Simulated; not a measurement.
# K2Pb2Ge2, r2SCAN: a self-consistent calculation at fixed positions

Program: an electronic-structure code (development build), plane waves with its own PAW datasets. The cell is a known structure type with other elements put in, then strained and with its atoms displaced. It was generated, and needn't be a real material.

## Input

Lengths are in Å, energies in eV and positions fractional. Keys for the starting density, mixing and convergence are left out.

```yaml
crystal:
  lattice:
    - [2.09657, 3.632073, -0.002103]
    - [-2.099557, 3.633797, 0.002055]
    - [-0.01256, -8.4e-05, 12.658875]
  atoms:
    - { symbol: K, position: [0.318335, 0.374436, 0.713558] }
    - { symbol: K, position: [0.686745, 0.64799, 0.211943] }
    - { symbol: Pb, position: [0.043945, 0.019112, 0.998382] }
    - { symbol: Pb, position: [0.028231, 0.99696, 0.486723] }
    - { symbol: Ge, position: [0.337132, 0.323424, 0.399614] }
    - { symbol: Ge, position: [0.691783, 0.654742, 0.88968] }
kpoints:
  mp_grid: { grid: [5, 5, 2], shift: [0.0, 0.5, 0.0] }
magnetization:
  spin_polarized: false
scf:
  occupations: { method: fermi_dirac }
  lower_state_search: "off"
hamiltonian:
  pseudopotentials: { kind: paw }
  xc: r2scan
basis:
  ecutwfc: 500
```

## Result

- Free energy: -35532.5955 eV per cell, -5922.0992 eV per atom (its zero depends on the PAW datasets)
- Energy extrapolated to zero smearing: -35532.5339 eV per cell
- Valence electrons: 74
- k-points at the start of the run: 26
- Spin: not polarised

Electrons near each atom are the smooth valence density's integral over a sphere (radii in Å: K 1.40, Pb 1.40, Ge 1.40). The spheres may overlap, only waves up to 11 Å⁻¹ are summed, and the values aren't ionic charges.

| Atom | Electrons |
|---|---|
| K 1 | 7.84 |
| K 2 | 7.84 |
| Pb 3 | 12.10 |
| Pb 4 | 12.19 |
| Ge 5 | 12.99 |
| Ge 6 | 12.87 |

Long-wave Fourier components of the smooth valence density, as its integral over the cell times exp(-iG·r), in electrons:

| h k l | d, Å | Re | Im |
|---|---|---|---|
| 0 0 1 | 12.659 | -0.38 | -0.28 |
| 0 0 2 | 6.329 | 16.4 | 20.1 |
| 0 0 3 | 4.220 | -1.82 | -3.17 |
| 0 1 0 | 3.635 | -0.59 | -1.07 |
| 1 1 0 | 3.633 | 0.26 | -4.14 |
| 1 0 0 | 3.632 | 3.32 | -3.09 |
| 0 1 1 | 3.495 | -3.41 | 12.8 |
| 1 0 -1 | 3.493 | 2.93 | 16.4 |
| 0 1 -1 | 3.492 | 2.03 | 17.3 |
| 1 1 -1 | 3.492 | -1.58 | -17.9 |
| 1 1 1 | 3.492 | -0.10 | -18.5 |
| 1 0 1 | 3.490 | -0.17 | 16.4 |
| 0 0 4 | 3.165 | 4.15 | 20.4 |
| 0 1 2 | 3.155 | 20.1 | -7.65 |

This state isn't known to be the ground state.
